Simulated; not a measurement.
# BeCaF6, a composed functional: a self-consistent calculation at fixed positions

Program: an electronic-structure code (development build), plane waves with its own PAW datasets. The cell is a known structure type with other elements put in, at an estimated volume, with no exact symmetry. It was generated, and needn't be a real material.

## Input

Lengths are in Å, energies in eV and positions fractional. Keys for the starting density, mixing and convergence are left out.

```yaml
crystal:
  lattice:
    - [2.74706839, 4.65301495, -0.07917447]
    - [-2.63216158, 4.58667364, -0.01287354]
    - [-0.09692, -3.12688211, 4.69091071]
  atoms:
    - { symbol: Be, position: [0.973967, 0.005625, 0.969621] }
    - { symbol: Ca, position: [0.449422, 0.504249, 0.482379] }
    - { symbol: F, position: [0.211786, 0.639121, 0.774961] }
    - { symbol: F, position: [0.947173, 0.220509, 0.808659] }
    - { symbol: F, position: [0.611134, 0.94843, 0.786309] }
    - { symbol: F, position: [0.79333, 0.346604, 0.228904] }
    - { symbol: F, position: [0.061105, 0.780751, 0.242557] }
    - { symbol: F, position: [0.342472, 0.088735, 0.220821] }
kpoints:
  mp_grid: { grid: [4, 4, 4], shift: [0.0, 0.5, 0.0] }
magnetization:
  spin_polarized: false
scf:
  occupations: { method: fermi_dirac }
  lower_state_search: "off"
hamiltonian:
  pseudopotentials: { kind: paw }
  xc: { exchange: r2scan, correlation: pbe }
basis:
  ecutwfc: 500
```

## Result

- Free energy: -6774.8896 eV per cell, -846.8612 eV per atom (its zero depends on the PAW datasets)
- Energy extrapolated to zero smearing: -6774.6692 eV per cell
- Valence electrons: 54
- k-points at the start of the run: 32
- Spin: not polarised

Electrons near each atom are the smooth valence density's integral over a sphere (radii in Å: Be 1.31, Ca 1.40, F 0.96). The spheres may overlap, only waves up to 11 Å⁻¹ are summed, and the values aren't ionic charges.

| Atom | Electrons |
|---|---|
| Be 1 | 2.61 |
| Ca 2 | 8.52 |
| F 3 | 6.63 |
| F 4 | 6.64 |
| F 5 | 6.62 |
| F 6 | 6.57 |
| F 7 | 6.62 |
| F 8 | 6.63 |

Long-wave Fourier components of the smooth valence density, as its integral over the cell times exp(-iG·r), in electrons:

| h k l | d, Å | Re | Im |
|---|---|---|---|
| 0 0 1 | 4.659 | 0.64 | -1.12 |
| 1 1 -1 | 4.411 | -1.92 | -1.98 |
| 1 0 0 | 4.410 | 0.75 | -3.72 |
| 0 1 0 | 4.383 | -0.25 | -1.48 |
| 1 0 -1 | 3.956 | 9.63 | 3.54 |
| 0 1 -1 | 3.821 | 11.8 | -3.00 |
| 1 1 0 | 3.818 | 9.51 | 1.71 |
| 1 1 -2 | 2.813 | 4.02 | -1.71 |
| 0 1 1 | 2.797 | 4.35 | -1.21 |
| 1 0 1 | 2.762 | 4.85 | 1.24 |
| 2 1 -1 | 2.700 | -11.1 | 0.19 |
| 1 -1 0 | 2.688 | -8.86 | 1.68 |
| 1 2 -1 | 2.644 | -6.69 | -0.28 |
| 1 0 -2 | 2.436 | -7.46 | -0.85 |

This state isn't known to be the ground state.
